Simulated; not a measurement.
# Tl2C, a composed functional: a self-consistent calculation at fixed positions

Program: an electronic-structure code (development build), plane waves with its own PAW datasets. The cell is a crystal's, with a point defect. It was generated, and needn't be a real material.

## Input

Lengths are in Å, energies in eV and positions fractional. Keys for the starting density, mixing and convergence are left out.

```yaml
crystal:
  lattice:
    - [3.910132, 0.0134, -3.892837]
    - [-0.008363, 3.87216, -0.021763]
    - [3.841113, -0.030126, 3.823818]
  atoms:
    - { symbol: Tl, position: [0.01743, 0.000474, 0.004093] }
    - { symbol: Tl, position: [0.495987, 0.970275, 0.513563] }
    - { symbol: C, position: [0.487771, 0.499627, 0.004741] }
kpoints:
  mp_grid: { grid: [2, 3, 2], shift: [0, 0, 0] }
magnetization:
  spin_polarized: false
scf:
  occupations: { method: fermi_dirac }
hamiltonian:
  pseudopotentials: { kind: paw }
  xc: { exchange: pbesol, correlation: pbesol, exx: { coeff: 0.369 } }
basis:
  ecutwfc: 420
```

## Result

The hybrid ran on the mesh above. Its free energy and density were then corrected to a 3×5×4 mesh, by adding the change that a PBEsol run showed between the two meshes.

- Free energy: -22955.1247 eV per cell, -7651.7082 eV per atom (its zero depends on the PAW datasets)
- Valence electrons: 30
- k-points at the start of the run: 8
- Spin: not polarised

Electrons near each atom are the smooth valence density's integral over a sphere (radii in Å: Tl 1.40, C 1.06). The spheres may overlap, only waves up to 11 Å⁻¹ are summed, and the values aren't ionic charges.

| Atom | Electrons |
|---|---|
| Tl 1 | 11.08 |
| Tl 2 | 11.08 |
| C 3 | 2.94 |

Long-wave Fourier components of the smooth valence density, as its integral over the cell times exp(-iG·r), in electrons:

| h k l | d, Å | Re | Im |
|---|---|---|---|
| 1 0 0 | 5.517 | -3.52 | -1.66 |
| 0 0 1 | 5.420 | 3.49 | 0.51 |
| 1 0 1 | 3.875 | 14.4 | -1.79 |
| 0 1 0 | 3.872 | 14.1 | 1.56 |
| 1 0 -1 | 3.858 | 14.4 | -0.05 |
| 1 1 0 | 3.177 | 2.50 | -2.15 |
| 0 1 -1 | 3.167 | -2.13 | -1.86 |
| 1 -1 0 | 3.162 | 2.43 | 0.60 |
| 0 1 1 | 3.134 | -2.33 | -0.87 |
| 2 0 0 | 2.759 | 14.1 | -0.79 |
| 1 1 -1 | 2.748 | 14.2 | 1.51 |
| 1 -1 1 | 2.745 | 14.2 | -2.25 |
| 1 1 1 | 2.733 | 14.3 | 0.03 |
| 1 -1 -1 | 2.717 | 14.3 | -0.76 |

This state isn't known to be the ground state.
